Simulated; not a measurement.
# S8Pd2P2Na2, PBE: a self-consistent calculation at fixed positions

Program: an electronic-structure code (development build), plane waves with its own PAW datasets. The cell is a slab in vacuum. It was generated, and needn't be a real material.

## Input

Lengths are in Å, energies in eV and positions fractional. Keys for the starting density, mixing and convergence are left out.

```yaml
crystal:
  lattice:
    - [7.290724, 0.0, 0.0]
    - [3.718762, -7.165863, 0.0]
    - [0.0, 0.0, 18.944552]
  atoms:
    - { symbol: S, position: [0.288291, 0.147044, 0.038334] }
    - { symbol: S, position: [0.382541, 0.408911, 0.202946] }
    - { symbol: S, position: [0.918592, 0.308473, 0.132295] }
    - { symbol: S, position: [0.591875, 0.591721, 0.294837] }
    - { symbol: S, position: [0.147009, 0.849722, 0.098521] }
    - { symbol: S, position: [0.840054, 0.108706, 0.277223] }
    - { symbol: S, position: [0.401575, 0.990064, 0.201056] }
    - { symbol: S, position: [0.650182, 0.763008, 0.035093] }
    - { symbol: Pd, position: [0.962848, 0.457864, 0.034971] }
    - { symbol: Pd, position: [0.371134, 0.73222, 0.207047] }
    - { symbol: P, position: [0.176837, 0.075831, 0.112151] }
    - { symbol: P, position: [0.576056, 0.342267, 0.291714] }
    - { symbol: Na, position: [0.092599, 0.339637, 0.276493] }
    - { symbol: Na, position: [0.685118, 0.070912, 0.122388] }
kpoints:
  mp_grid: { grid: [3, 3, 1], shift: [0.0, 0.5, 0.0] }
magnetization:
  spin_polarized: false
scf:
  occupations: { method: fermi_dirac }
  lower_state_search: "off"
hamiltonian:
  pseudopotentials: { kind: paw }
  xc: pbe
basis:
  ecutwfc: 420
```

## Result

- Free energy: -25648.7287 eV per cell, -1832.0521 eV per atom (its zero depends on the PAW datasets)
- Energy extrapolated to zero smearing: -25648.5650 eV per cell
- Valence electrons: 112
- k-points at the start of the run: 5
- Spin: not polarised

Electrons near each atom are the smooth valence density's integral over a sphere (radii in Å: S 1.32, Pd 1.40, P 1.39, Na 1.40). The spheres may overlap, only waves up to 11 Å⁻¹ are summed, and the values aren't ionic charges.

| Atom | Electrons |
|---|---|
| S 1 | 5.66 |
| S 2 | 5.36 |
| S 3 | 5.53 |
| S 4 | 5.50 |
| S 5 | 5.50 |
| S 6 | 5.37 |
| S 7 | 5.45 |
| S 8 | 5.01 |
| Pd 9 | 17.13 |
| Pd 10 | 17.46 |
| P 11 | 6.06 |
| P 12 | 5.16 |
| Na 13 | 8.16 |
| Na 14 | 8.18 |

Long-wave Fourier components of the smooth valence density, as the integral over the cell of the density times exp(-iG·r), in electrons:

| h k l | d, Å | Re | Im |
|---|---|---|---|
| 0 0 1 | 18.945 | 50.6 | -76.8 |
| 0 0 2 | 9.472 | -17.9 | -41.1 |
| 0 1 0 | 7.166 | -7.95 | -6.05 |
| 0 1 1 | 6.702 | -3.97 | 0.94 |
| 0 1 -1 | 6.702 | 1.54 | -3.77 |
| 1 1 0 | 6.525 | -3.90 | -25.7 |
| 1 0 0 | 6.471 | 0.13 | -8.14 |
| 0 0 3 | 6.315 | 0.81 | 1.50 |
| 1 1 1 | 6.169 | -31.2 | -24.4 |
| 1 1 -1 | 6.169 | -1.03 | -2.44 |
| 1 0 1 | 6.124 | 0.74 | 7.71 |
| 1 0 -1 | 6.124 | 20.7 | -11.8 |
| 0 1 2 | 5.715 | 0.23 | -12.3 |
| 0 1 -2 | 5.715 | -5.15 | 5.93 |

This state isn't known to be the ground state.
